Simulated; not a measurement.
# Se2TbRb, a composed functional +U: a self-consistent calculation at fixed positions

Program: an electronic-structure code (development build), plane waves with its own PAW datasets. The cell is a slab in vacuum. It was generated, and needn't be a real material.

## Input

Lengths are in Å, energies in eV and positions fractional. Keys for the starting density, mixing and convergence are left out.

```yaml
crystal:
  lattice:
    - [7.397637, 0.0, 0.0]
    - [-2.695766, -8.214489, 0.0]
    - [0.0, 0.0, 17.10879542]
  atoms:
    - { symbol: Se, position: [0.472153, 0.717042, 0.50317952], spin: 0.0 }
    - { symbol: Se, position: [0.023155, 0.300612, 0.49759112], spin: 0.0 }
    - { symbol: Tb, position: [0.765594, 0.521159, 0.49682048], spin: 6.0 }
    - { symbol: Rb, position: [0.22676, 0.974473, 0.50105019], spin: 0.0 }
kpoints:
  mp_grid: { grid: [3, 3, 1], shift: [0.5, 0.0, 0.0] }
magnetization:
  spin_polarized: true
scf:
  occupations: { method: gaussian, width: 0.0642 }
hamiltonian:
  pseudopotentials: { kind: paw }
  xc: { exchange: { pbe: 0.12, b88: 0.88 }, correlation: pbe }
  hubbard:
    projectors: all-electron-ortho-atomic
    sites: [{ species: Tb, l: f, u: 5.01, j: 0.54 }]
efield:
  axis: 3
  dipole_correction: true
  amplitude: -0.069
basis:
  ecutwfc: 420
```

## Result

- Free energy: -24206.4110 eV per cell, -6051.6028 eV per atom (its zero depends on the PAW datasets)
- Energy extrapolated to zero smearing: -24206.4103 eV per cell
- Valence electrons: 60
- k-points at the start of the run: 5
- Spin: collinear
- Total spin moment of the cell: about 6.0 μB

Electrons near each atom are the smooth valence density's integral over a sphere (radii in Å: Se 1.40, Tb 1.40, Rb 1.40). The spheres may overlap, only waves up to 11 Å⁻¹ are summed, and the values aren't ionic charges. The spin moments are the program's own, from other spheres that don't overlap.

| Atom | Electrons | Spin moment, μB |
|---|---|---|
| Se 1 | 14.80 | 0.29 |
| Se 2 | 14.78 | 0.33 |
| Tb 3 | 16.76 | 5.07 |
| Rb 4 | 7.44 | 0.00 |

Eigenvalues of the Hubbard occupation matrices (spin up; spin down):

- Tb 3 4f: 1.00 1.00 1.00 1.00 1.00 1.00 1.00; 0.00 0.00 0.00 0.00 0.00 0.93 1.00

Long-wave Fourier components of the smooth valence density, as the integral over the cell of the density times exp(-iG·r), in electrons:

| h k l | d, Å | Re | Im |
|---|---|---|---|
| 0 0 1 | 17.109 | -58.9 | -0.20 |
| 0 0 2 | 8.554 | 55.9 | 0.40 |
| 0 1 0 | 8.214 | -17.4 | 3.93 |
| 0 1 1 | 7.405 | 16.7 | -3.48 |
| 0 1 -1 | 7.405 | 17.7 | -4.24 |
| 1 0 0 | 7.029 | 2.73 | 4.43 |
| 1 0 1 | 6.502 | -2.31 | -4.97 |
| 1 0 -1 | 6.502 | -3.07 | -3.89 |
| 1 -1 0 | 6.420 | -1.65 | 6.72 |
| 1 -1 1 | 6.011 | 1.28 | -6.52 |
| 1 -1 -1 | 6.011 | 1.96 | -6.61 |
| 0 1 2 | 5.925 | -15.7 | 2.94 |
| 0 1 -2 | 5.925 | -17.5 | 4.40 |
| 0 0 3 | 5.703 | -51.5 | -0.58 |

A later search on this cell and these settings reached a lower state, so the state above isn't the ground state. An open f shell has many self-consistent states, and a run often ends in a higher one.
